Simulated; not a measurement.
# Ir6Si5B2, revPBE: a self-consistent calculation at fixed positions

Program: an electronic-structure code (development build), plane waves with its own PAW datasets. The cell is a known structure type with other elements put in, at an estimated volume. It was generated, and needn't be a real material.

## Input

Lengths are in Å, energies in eV and positions fractional. Keys for the starting density, mixing and convergence are left out.

```yaml
crystal:
  lattice:
    - [6.004091, 0.0, 0.0]
    - [-3.002046, 5.199698, 0.0]
    - [0.0, 0.0, 5.094963]
  atoms:
    - { symbol: Ir, position: [0.2551, 0.0, 0.2545] }
    - { symbol: Ir, position: [0.7449, 0.7449, 0.7455] }
    - { symbol: Ir, position: [0.0, 0.2551, 0.2545] }
    - { symbol: Ir, position: [0.2551, 0.0, 0.7455] }
    - { symbol: Ir, position: [0.7449, 0.7449, 0.2545] }
    - { symbol: Ir, position: [0.0, 0.2551, 0.7455] }
    - { symbol: Si, position: [0.3333, 0.6667, 0.5] }
    - { symbol: Si, position: [0.6667, 0.3333, 0.5] }
    - { symbol: Si, position: [0.0, 0.5968, 0.0] }
    - { symbol: Si, position: [0.5968, 0.0, 0.0] }
    - { symbol: Si, position: [0.4032, 0.4032, 0.0] }
    - { symbol: B, position: [0.0, 0.0, 0.0] }
    - { symbol: B, position: [0.0, 0.0, 0.5] }
kpoints:
  mp_grid: { grid: [4, 4, 4], shift: [0.0, 0.0, 0.0] }
magnetization:
  spin_polarized: false
scf:
  occupations: { method: fermi_dirac }
  lower_state_search: "off"
hamiltonian:
  pseudopotentials: { kind: paw }
  xc: revpbe
basis:
  ecutwfc: 420
```

## Result

- Free energy: -75172.0578 eV per cell, -5782.4660 eV per atom (its zero depends on the PAW datasets)
- Energy extrapolated to zero smearing: -75172.0215 eV per cell
- Valence electrons: 128
- k-points at the start of the run: 21
- Spin: not polarised

Electrons near each atom are the smooth valence density's integral over a sphere (radii in Å: Ir 1.40, Si 1.40, B 1.15). The spheres may overlap, only waves up to 11 Å⁻¹ are summed, and the values aren't ionic charges.

| Atom | Electrons |
|---|---|
| Ir 1 | 16.97 |
| Ir 2 | 16.97 |
| Ir 3 | 16.97 |
| Ir 4 | 16.97 |
| Ir 5 | 16.97 |
| Ir 6 | 16.97 |
| Si 7 | 3.51 |
| Si 8 | 3.51 |
| Si 9 | 3.99 |
| Si 10 | 3.99 |
| Si 11 | 3.99 |
| B 12 | 4.51 |
| B 13 | 4.63 |

Long-wave Fourier components of the smooth valence density, as its integral over the cell times exp(-iG·r), in electrons:

| h k l | d, Å | Re | Im |
|---|---|---|---|
| 1 0 0 | 5.200 | 26.7 | 0.00 |
| 0 1 0 | 5.200 | 26.7 | 0.00 |
| 1 -1 0 | 5.200 | 26.7 | 0.00 |
| 0 0 1 | 5.095 | 0.14 | 0.00 |
| 1 0 1 | 3.639 | -0.03 | 0.00 |
| 1 0 -1 | 3.639 | -0.03 | 0.00 |
| 0 1 1 | 3.639 | -0.03 | 0.00 |
| 0 1 -1 | 3.639 | -0.03 | 0.00 |
| 1 -1 1 | 3.639 | -0.02 | 0.00 |
| 1 -1 -1 | 3.639 | -0.02 | 0.00 |
| 1 1 0 | 3.002 | -17.7 | -38.9 |
| 1 -2 0 | 3.002 | -17.7 | -38.9 |
| 2 -1 0 | 3.002 | -17.7 | 38.9 |
| 2 0 0 | 2.600 | -14.2 | 0.00 |

This state isn't known to be the ground state.
